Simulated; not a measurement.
# NaBeH3NiZn, a composed functional: a self-consistent calculation at fixed positions

Program: an electronic-structure code (development build), plane waves with its own PAW datasets. The cell is a stack of two films. It was generated, and needn't be a real material.

## Input

Lengths are in Å, energies in eV and positions fractional. Keys for the starting density, mixing and convergence are left out.

```yaml
crystal:
  lattice:
    - [3.120607, 0.006027, -0.000486]
    - [-0.006027, -3.144939, -0.012469]
    - [-0.001082, 0.027748, 6.942088]
  atoms:
    - { symbol: Na, position: [0.41986, 0.653518, 0.387427] }
    - { symbol: Be, position: [0.928152, 0.170417, 0.121196] }
    - { symbol: H, position: [0.373161, 0.147891, 0.13477] }
    - { symbol: H, position: [0.899848, 0.158472, 0.393984] }
    - { symbol: H, position: [0.933003, 0.636661, 0.145616] }
    - { symbol: Ni, position: [0.251343, 0.222652, 0.897472] }
    - { symbol: Zn, position: [0.746509, 0.683522, 0.687445] }
kpoints:
  mp_grid: { grid: [6, 6, 3], shift: [0.0, 0.5, 0.5] }
magnetization:
  spin_polarized: false
scf:
  occupations: { method: fermi_dirac }
  lower_state_search: "off"
hamiltonian:
  pseudopotentials: { kind: paw }
  xc:
    exchange: { pbe: { weight: 1.0, kappa: 1.218, mu: 0.2576 } }
    correlation: pbesol
basis:
  ecutwfc: 420
```

## Result

- Free energy: -10846.4756 eV per cell, -1549.4965 eV per atom (its zero depends on the PAW datasets)
- Energy extrapolated to zero smearing: -10846.4520 eV per cell
- Valence electrons: 44
- k-points at the start of the run: 54
- Spin: not polarised

Electrons near each atom are the smooth valence density's integral over a sphere (radii in Å: Na 1.40, Be 1.31, H 0.66, Ni 1.38, Zn 1.40). The spheres may overlap, only waves up to 11 Å⁻¹ are summed, and the values aren't ionic charges.

| Atom | Electrons |
|---|---|
| Na 1 | 8.53 |
| Be 2 | 2.79 |
| H 3 | 0.76 |
| H 4 | 0.66 |
| H 5 | 0.73 |
| Ni 6 | 17.67 |
| Zn 7 | 11.17 |

Long-wave Fourier components of the smooth valence density, as its integral over the cell times exp(-iG·r), in electrons:

| h k l | d, Å | Re | Im |
|---|---|---|---|
| 0 0 1 | 6.942 | 4.65 | 11.9 |
| 0 0 2 | 3.471 | -1.37 | 12.9 |
| 0 1 0 | 3.145 | -4.33 | -1.53 |
| 1 0 0 | 3.121 | -4.78 | -8.04 |
| 0 1 -1 | 2.873 | 1.97 | -17.7 |
| 0 1 1 | 2.856 | 9.55 | -16.9 |
| 1 0 -1 | 2.847 | 5.62 | -14.3 |
| 1 0 1 | 2.846 | 2.95 | -9.09 |
| 0 1 -2 | 2.340 | -9.01 | -8.42 |
| 0 1 2 | 2.321 | 13.5 | -6.39 |
| 1 0 -2 | 2.321 | -19.3 | -3.81 |
| 1 0 2 | 2.320 | 18.0 | -13.6 |
| 0 0 3 | 2.314 | 4.75 | 1.96 |
| 1 -1 0 | 2.219 | 18.1 | 0.64 |

This state isn't known to be the ground state.
